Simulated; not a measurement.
# P2S7TaCs, r2SCAN: a self-consistent calculation at fixed positions

Program: an electronic-structure code (development build), plane waves with its own PAW datasets. The cell is a known structure type with other elements put in, at an estimated volume, with no exact symmetry. It was generated, and needn't be a real material.

## Input

Lengths are in Å, energies in eV and positions fractional. Keys for the starting density, mixing and convergence are left out.

```yaml
crystal:
  lattice:
    - [4.03237577, 4.69028726, -0.00116402]
    - [4.19134244, -4.83394532, -0.13064221]
    - [1.01634361, -0.10657978, -6.72467163]
  atoms:
    - { symbol: P, position: [0.953984, 0.664199, 0.583772] }
    - { symbol: P, position: [0.337166, 0.080073, 0.41114] }
    - { symbol: S, position: [0.689361, 0.603193, 0.801695] }
    - { symbol: S, position: [0.378549, 0.344552, 0.225233] }
    - { symbol: S, position: [0.847957, 0.491817, 0.317835] }
    - { symbol: S, position: [0.480833, 0.171489, 0.646259] }
    - { symbol: S, position: [0.182617, 0.546169, 0.733886] }
    - { symbol: S, position: [0.431312, 0.806021, 0.28774] }
    - { symbol: S, position: [0.014601, 0.996717, 0.447518] }
    - { symbol: Ta, position: [0.495511, 0.493673, 0.478653] }
    - { symbol: Cs, position: [0.889033, 0.115182, 0.974331] }
kpoints:
  mp_grid: { grid: [3, 3, 3], shift: [0.0, 0.0, 0.0] }
magnetization:
  spin_polarized: false
scf:
  occupations: { method: fermi_dirac }
  lower_state_search: "off"
hamiltonian:
  pseudopotentials: { kind: paw }
  xc: r2scan
basis:
  ecutwfc: 500
```

## Result

- Free energy: -23494.1857 eV per cell, -2135.8351 eV per atom (its zero depends on the PAW datasets)
- Energy extrapolated to zero smearing: -23494.1137 eV per cell
- Valence electrons: 74
- k-points at the start of the run: 14
- Spin: not polarised

Electrons near each atom are the smooth valence density's integral over a sphere (radii in Å: P 1.39, S 1.32, Ta 1.40, Cs 1.40). The spheres may overlap, only waves up to 11 Å⁻¹ are summed, and the values aren't ionic charges.

| Atom | Electrons |
|---|---|
| P 1 | 5.23 |
| P 2 | 5.88 |
| S 3 | 5.43 |
| S 4 | 5.81 |
| S 5 | 5.38 |
| S 6 | 5.75 |
| S 7 | 5.56 |
| S 8 | 5.53 |
| S 9 | 5.65 |
| Ta 10 | 11.74 |
| Cs 11 | 6.70 |

Long-wave Fourier components of the smooth valence density, as its integral over the cell times exp(-iG·r), in electrons:

| h k l | d, Å | Re | Im |
|---|---|---|---|
| 0 0 1 | 6.706 | -20.1 | -2.81 |
| 0 1 0 | 6.264 | -11.9 | -2.88 |
| 1 0 0 | 6.084 | -9.00 | -0.54 |
| 0 1 1 | 4.948 | 5.85 | -5.49 |
| 1 0 1 | 4.766 | 6.25 | 10.6 |
| 1 -1 0 | 4.759 | 11.4 | -5.52 |
| 1 0 -1 | 4.284 | 12.5 | 1.53 |
| 0 1 -1 | 4.280 | 9.02 | 0.08 |
| 1 1 0 | 4.054 | 6.58 | 0.48 |
| 1 -1 -1 | 3.930 | -6.23 | 12.8 |
| 1 -1 1 | 3.834 | -6.42 | 8.74 |
| 1 1 1 | 3.754 | -8.94 | -3.71 |
| 0 0 2 | 3.353 | 0.67 | 6.20 |
| 1 1 -1 | 3.241 | 2.89 | 0.85 |

This state isn't known to be the ground state.
